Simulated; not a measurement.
# Ni2Cl2N2, LDA with spin-orbit coupling: a self-consistent calculation at fixed positions

Program: an electronic-structure code (development build), plane waves with its own PAW datasets. The cell is a known structure type with other elements put in, at an estimated volume. It was generated, and needn't be a real material.

## Input

Lengths are in Å, energies in eV and positions fractional. Keys for the starting density, mixing and convergence are left out.

```yaml
crystal:
  lattice:
    - [3.79202307, 0.0, 0.0]
    - [0.0, 7.94218058, 0.0]
    - [0.0, 0.0, 3.31250191]
  atoms:
    - { symbol: Ni, position: [0.25, 0.11568, 0.75], spin: 2, spin_axis: [0.0, 0.0, 1.0] }
    - { symbol: Ni, position: [0.75, 0.88432, 0.25], spin: 2, spin_axis: [0.0, 0.0, 1.0] }
    - { symbol: Cl, position: [0.25, 0.33003, 0.25] }
    - { symbol: Cl, position: [0.75, 0.66997, 0.75] }
    - { symbol: "N", position: [0.25, 0.95168, 0.25] }
    - { symbol: "N", position: [0.75, 0.04832, 0.75] }
kpoints:
  mp_grid: { grid: [5, 3, 5], shift: [0.0, 0.0, 0.5] }
magnetization:
  noncollinear: true
  spin_orbit: true
scf:
  occupations: { method: fermi_dirac }
hamiltonian:
  pseudopotentials: { kind: paw_fr }
  xc: lda
basis:
  ecutwfc: 420
```

## Result

- Free energy: -14380.9369 eV per cell, -2396.8228 eV per atom (its zero depends on the PAW datasets)
- Energy extrapolated to zero smearing: -14380.8887 eV per cell
- Valence electrons: 60
- k-points at the start of the run: 18
- Spin: spinor wavefunctions, with every site's spin moment under 0.01 μB

Electrons near each atom are the smooth valence density's integral over a sphere (radii in Å: Ni 1.38, Cl 1.28, N 1.02). The spheres may overlap, only waves up to 11 Å⁻¹ are summed, and the values aren't ionic charges.

| Atom | Electrons |
|---|---|
| Ni 1 | 17.93 |
| Ni 2 | 17.93 |
| Cl 3 | 6.09 |
| Cl 4 | 6.09 |
| N 5 | 4.55 |
| N 6 | 4.55 |

Long-wave Fourier components of the smooth valence density, as its integral over the cell times exp(-iG·r), in electrons:

| h k l | d, Å | Re | Im |
|---|---|---|---|
| 0 1 0 | 7.942 | 28.4 | 0.00 |
| 0 2 0 | 3.971 | 4.91 | 0.00 |
| 1 1 0 | 3.422 | -23.8 | 0.00 |
| 1 -1 0 | 3.422 | 23.8 | 0.00 |
| 0 1 1 | 3.057 | 13.8 | 0.00 |
| 0 1 -1 | 3.057 | -13.8 | 0.00 |
| 1 2 0 | 2.743 | -17.2 | 0.00 |
| 1 -2 0 | 2.743 | 17.2 | 0.00 |
| 0 3 0 | 2.647 | -5.16 | 0.00 |
| 0 2 1 | 2.544 | 32.1 | 0.00 |
| 0 2 -1 | 2.544 | -32.1 | 0.00 |
| 1 0 1 | 2.495 | 14.0 | 0.00 |
| 1 0 -1 | 2.495 | -14.0 | 0.00 |
| 1 1 1 | 2.380 | 15.0 | 0.00 |

This state isn't known to be the ground state.
